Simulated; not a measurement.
# TiF3, LDA +U: a self-consistent calculation at fixed positions

Program: an electronic-structure code (development build), plane waves with its own PAW datasets. The cell is a known structure type with other elements put in, at an estimated volume. It was generated, and needn't be a real material.

## Input

Lengths are in Å, energies in eV and positions fractional. Keys for the starting density, mixing and convergence are left out.

```yaml
crystal:
  lattice:
    - [3.93944106, 0.0, 0.0]
    - [0.0, 3.93944106, 0.0]
    - [0.0, 0.0, 3.93944106]
  atoms:
    - { symbol: Ti, position: [0.0, 0.0, 0.0], spin: 1.0 }
    - { symbol: F, position: [0.5, 0.0, 0.0] }
    - { symbol: F, position: [0.0, 0.5, 0.0] }
    - { symbol: F, position: [0.0, 0.0, 0.5] }
kpoints:
  mp_grid: { grid: [5, 5, 5], shift: [0.5, 0.5, 0.5] }
magnetization:
  spin_polarized: true
scf:
  occupations: { method: fermi_dirac }
hamiltonian:
  pseudopotentials: { kind: paw }
  xc: lda
  hubbard:
    projectors: all-electron-ortho-atomic
    sites: [{ species: Ti, l: d, u_eff: 3.37 }]
basis:
  ecutwfc: 420
```

## Result

- Free energy: -4834.3109 eV per cell, -1208.5777 eV per atom (its zero depends on the PAW datasets)
- Energy extrapolated to zero smearing: -4834.3105 eV per cell
- Valence electrons: 33
- k-points at the start of the run: 63 (the crystal's symmetry wasn't imposed)
- Spin: collinear
- Total spin moment of the cell: about 1.0 μB

Electrons near each atom are the smooth valence density's integral over a sphere (radii in Å: Ti 1.40, F 0.96). The spheres may overlap, only waves up to 11 Å⁻¹ are summed, and the values aren't ionic charges. The spin moments are the program's own, from other spheres that don't overlap.

| Atom | Electrons | Spin moment, μB |
|---|---|---|
| Ti 1 | 11.51 | 0.72 |
| F 2 | 6.74 | 0.01 |
| F 3 | 6.74 | 0.01 |
| F 4 | 6.74 | 0.01 |

Eigenvalues of the Hubbard occupation matrices (spin up; spin down):

- Ti 1 3d: 0.10 0.10 0.18 0.18 0.98; 0.07 0.08 0.08 0.17 0.17

Long-wave Fourier components of the smooth valence density, as its integral over the cell times exp(-iG·r), in electrons:

| h k l | d, Å | Re | Im |
|---|---|---|---|
| 0 0 1 | 3.939 | 14.5 | 0.00 |
| 0 1 0 | 3.939 | 14.5 | 0.00 |
| 1 0 0 | 3.939 | 14.5 | 0.00 |
| 0 1 1 | 2.786 | 1.40 | 0.00 |
| 0 1 -1 | 2.786 | 1.56 | 0.00 |
| 1 0 1 | 2.786 | 1.40 | 0.00 |
| 1 0 -1 | 2.786 | 1.56 | 0.00 |
| 1 1 0 | 2.786 | 1.40 | 0.00 |
| 1 -1 0 | 2.786 | 1.56 | 0.00 |
| 1 1 1 | 2.274 | -8.06 | 0.00 |
| 1 1 -1 | 2.274 | -7.89 | 0.00 |
| 1 -1 1 | 2.274 | -7.89 | 0.00 |
| 1 -1 -1 | 2.274 | -7.89 | 0.00 |
| 0 0 2 | 1.970 | 16.5 | 0.00 |

This state isn't known to be the ground state.
